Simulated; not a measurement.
# Cs2B4Ag6, a composed functional: a self-consistent calculation at fixed positions

Program: an electronic-structure code (development build), plane waves with its own PAW datasets. The cell is a known structure type with other elements put in, then strained and with its atoms displaced. It was generated, and needn't be a real material.

## Input

Lengths are in Å, energies in eV and positions fractional. Keys for the starting density, mixing and convergence are left out.

```yaml
crystal:
  lattice:
    - [0.001426, 4.003879, 0.000241]
    - [7.502984, -1.999273, 0.004476]
    - [3.250789, 0.000697, -7.65227]
  atoms:
    - { symbol: Cs, position: [0.1331, 0.272213, 0.963588] }
    - { symbol: Cs, position: [0.876995, 0.726636, 0.048979] }
    - { symbol: B, position: [0.205617, 0.377711, 0.320325] }
    - { symbol: B, position: [0.820516, 0.619419, 0.674844] }
    - { symbol: Ag, position: [0.58168, 0.19251, 0.349467] }
    - { symbol: Ag, position: [0.41357, 0.809369, 0.64504] }
    - { symbol: Ag, position: [0.701008, 0.388985, 0.57212] }
    - { symbol: Ag, position: [0.305054, 0.625593, 0.416533] }
    - { symbol: Ag, position: [0.051735, 0.115226, 0.602743] }
    - { symbol: Ag, position: [0.951404, 0.892358, 0.400393] }
    - { symbol: B, position: [0.524953, 0.046026, 0.768474] }
    - { symbol: B, position: [0.487685, 0.966723, 0.223162] }
kpoints:
  mp_grid: { grid: [5, 3, 3], shift: [0.5, 0.5, 0.0] }
magnetization:
  spin_polarized: false
scf:
  occupations: { method: fermi_dirac }
  lower_state_search: "off"
hamiltonian:
  pseudopotentials: { kind: paw }
  xc: { exchange: r2scan, correlation: pbe }
basis:
  ecutwfc: 500
```

## Result

- Free energy: -57607.6967 eV per cell, -4800.6414 eV per atom (its zero depends on the PAW datasets)
- Energy extrapolated to zero smearing: -57607.6203 eV per cell
- Valence electrons: 144
- k-points at the start of the run: 23
- Spin: not polarised

Electrons near each atom are the smooth valence density's integral over a sphere (radii in Å: Cs 1.40, B 1.15, Ag 1.40). The spheres may overlap, only waves up to 11 Å⁻¹ are summed, and the values aren't ionic charges.

| Atom | Electrons |
|---|---|
| Cs 1 | 6.74 |
| Cs 2 | 6.74 |
| B 3 | 2.40 |
| B 4 | 2.41 |
| Ag 5 | 18.25 |
| Ag 6 | 18.21 |
| Ag 7 | 18.26 |
| Ag 8 | 18.25 |
| Ag 9 | 18.26 |
| Ag 10 | 18.26 |
| B 11 | 2.36 |
| B 12 | 2.38 |

Long-wave Fourier components of the smooth valence density, as its integral over the cell times exp(-iG·r), in electrons:

| h k l | d, Å | Re | Im |
|---|---|---|---|
| 0 0 1 | 7.654 | -68.2 | -1.78 |
| 0 1 0 | 6.908 | 12.8 | 0.22 |
| 0 1 1 | 6.558 | -5.62 | -0.57 |
| 0 1 -1 | 4.352 | -4.70 | -0.97 |
| 0 1 2 | 4.093 | -12.9 | 0.29 |
| 1 0 0 | 3.846 | -3.00 | -0.65 |
| 1 -1 0 | 3.845 | -4.28 | -0.73 |
| 0 0 2 | 3.827 | 18.2 | -0.14 |
| 0 2 1 | 3.744 | -8.81 | 0.39 |
| 1 0 1 | 3.597 | 7.73 | 0.84 |
| 1 -1 -1 | 3.596 | 12.7 | 0.15 |
| 0 2 0 | 3.454 | -17.8 | -0.45 |
| 1 0 -1 | 3.296 | 2.43 | -1.26 |
| 1 -1 1 | 3.295 | -1.21 | 0.83 |

This state isn't known to be the ground state.
